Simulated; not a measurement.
# ErSe, PBE +U: a self-consistent calculation at fixed positions

Program: an electronic-structure code (development build), plane waves with its own PAW datasets. The cell is a known structure type with other elements put in, then strained and with its atoms displaced. It was generated, and needn't be a real material.

## Input

Lengths are in Å, energies in eV and positions fractional. Keys for the starting density, mixing and convergence are left out.

```yaml
crystal:
  lattice:
    - [0.000902, 2.856232, 2.858638]
    - [2.856977, 0.000605, 2.858935]
    - [2.856683, 2.856236, 0.000899]
  atoms:
    - { symbol: Er, position: [0.969497, 0.002452, 0.959945], spin: 3.0 }
    - { symbol: Se, position: [0.428633, 0.527047, 0.506297] }
kpoints:
  mp_grid: { grid: [6, 6, 6], shift: [0.0, 0.0, 0.0] }
magnetization:
  spin_polarized: true
scf:
  occupations: { method: fermi_dirac }
hamiltonian:
  pseudopotentials: { kind: paw }
  xc: pbe
  hubbard:
    projectors: all-electron-ortho-atomic
    sites: [{ species: Er, l: f, u_eff: 5.06 }]
basis:
  ecutwfc: 420
```

## Result

- Free energy: -17559.2675 eV per cell, -8779.6338 eV per atom (its zero depends on the PAW datasets)
- Energy extrapolated to zero smearing: -17559.2527 eV per cell
- Valence electrons: 38
- k-points at the start of the run: 112
- Spin: collinear
- Total spin moment of the cell: about 2.1 μB

Electrons near each atom are the smooth valence density's integral over a sphere (radii in Å: Er 1.40, Se 1.40). The spheres may overlap, only waves up to 11 Å⁻¹ are summed, and the values aren't ionic charges. The spin moments are the program's own, from other spheres that don't overlap.

| Atom | Electrons | Spin moment, μB |
|---|---|---|
| Er 1 | 20.14 | 2.10 |
| Se 2 | 15.28 | -0.01 |

Eigenvalues of the Hubbard occupation matrices (spin up; spin down):

- Er 1 4f: 0.99 0.99 1.00 1.00 1.00 1.00 1.00; 0.00 0.00 0.90 0.98 0.99 0.99 0.99

Long-wave Fourier components of the smooth valence density, as its integral over the cell times exp(-iG·r), in electrons:

| h k l | d, Å | Re | Im |
|---|---|---|---|
| 1 1 1 | 3.300 | 2.81 | 3.69 |
| 0 1 0 | 3.299 | 4.04 | 1.73 |
| 0 0 1 | 3.298 | 3.40 | 4.33 |
| 1 0 0 | 3.298 | 4.75 | -2.10 |
| 1 1 0 | 2.858 | 24.2 | 5.41 |
| 0 1 1 | 2.856 | 24.1 | 1.10 |
| 1 0 1 | 2.856 | 22.5 | 10.3 |
| 1 2 1 | 2.021 | 17.4 | 4.72 |
| 2 1 1 | 2.021 | 14.6 | 11.0 |
| 0 1 -1 | 2.020 | 17.9 | -3.78 |
| 1 0 -1 | 2.020 | 17.3 | 3.05 |
| 1 1 2 | 2.020 | 15.8 | 8.10 |
| 1 -1 0 | 2.019 | 16.6 | 6.69 |
| 2 2 1 | 1.724 | 1.30 | 1.60 |

This state isn't known to be the ground state. An open f shell has many self-consistent states, and a run often ends in a higher one.
